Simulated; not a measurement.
# LaNi9Mg2, a composed functional: a self-consistent calculation at fixed positions

Program: an electronic-structure code (development build), plane waves with its own PAW datasets. The cell matches entry 2009318 of the Crystallography Open Database, at 0.969 times its volume per atom.

## Input

Lengths are in Å, energies in eV and positions fractional. Keys for the starting density, mixing and convergence are left out.

```yaml
crystal:
  lattice:
    - [2.43635923, 1.40663738, 7.87528716]
    - [-2.43635923, 1.40663738, 7.87528716]
    - [0.0, -2.81326486, 7.87528716]
  atoms:
    - { symbol: La, position: [0.0, 0.0, 0.0] }
    - { symbol: Ni, position: [0.5, 0.5001, 0.5] }
    - { symbol: Ni, position: [0.66645, 0.66635, 0.66645] }
    - { symbol: Ni, position: [0.33355, 0.33365, 0.33355] }
    - { symbol: Ni, position: [0.58665, 0.08275, 0.58665] }
    - { symbol: Ni, position: [0.58665, 0.58665, 0.08275] }
    - { symbol: Ni, position: [0.08275, 0.58665, 0.58665] }
    - { symbol: Ni, position: [0.41335, 0.91725, 0.41335] }
    - { symbol: Ni, position: [0.91725, 0.41335, 0.41335] }
    - { symbol: Ni, position: [0.41335, 0.41335, 0.91725] }
    - { symbol: Mg, position: [0.1447, 0.1447, 0.1447] }
    - { symbol: Mg, position: [0.8553, 0.8553, 0.8553] }
kpoints:
  mp_grid: { grid: [4, 4, 4], shift: [0.0, 0.0, 0.0] }
magnetization:
  spin_polarized: false
scf:
  occupations: { method: fermi_dirac }
  lower_state_search: "off"
hamiltonian:
  pseudopotentials: { kind: paw }
  xc: { exchange: b88, correlation: vwn5 }
basis:
  ecutwfc: 420
```

## Result

- Free energy: -63128.2953 eV per cell, -5260.6913 eV per atom (its zero depends on the PAW datasets)
- Energy extrapolated to zero smearing: -63128.0886 eV per cell
- Valence electrons: 193
- k-points at the start of the run: 24
- Spin: not polarised

Electrons near each atom are the smooth valence density's integral over a sphere (radii in Å: La 1.40, Ni 1.38, Mg 1.40). The spheres may overlap, only waves up to 11 Å⁻¹ are summed, and the values aren't ionic charges.

| Atom | Electrons |
|---|---|
| La 1 | 8.45 |
| Ni 2 | 17.94 |
| Ni 3 | 17.98 |
| Ni 4 | 17.98 |
| Ni 5 | 17.95 |
| Ni 6 | 17.94 |
| Ni 7 | 17.94 |
| Ni 8 | 17.95 |
| Ni 9 | 17.94 |
| Ni 10 | 17.94 |
| Mg 11 | 9.00 |
| Mg 12 | 9.00 |

Long-wave Fourier components of the smooth valence density, as its integral over the cell times exp(-iG·r), in electrons:

| h k l | d, Å | Re | Im |
|---|---|---|---|
| 1 1 1 | 7.875 | 5.52 | 0.01 |
| 0 0 1 | 4.154 | -40.8 | 0.00 |
| 1 0 0 | 4.154 | -40.8 | 0.00 |
| 0 1 0 | 4.154 | -40.8 | 0.01 |
| 0 1 1 | 3.974 | -13.3 | -0.01 |
| 1 1 0 | 3.974 | -13.3 | -0.01 |
| 1 0 1 | 3.974 | -13.3 | 0.00 |
| 2 2 2 | 3.938 | -28.6 | -0.02 |
| 1 1 2 | 3.434 | 8.18 | -0.01 |
| 2 1 1 | 3.434 | 8.18 | -0.01 |
| 1 2 1 | 3.434 | 8.16 | -0.02 |
| 1 2 2 | 3.147 | -1.12 | 0.02 |
| 2 2 1 | 3.147 | -1.12 | 0.02 |
| 2 1 2 | 3.147 | -1.14 | 0.01 |

This state isn't known to be the ground state.
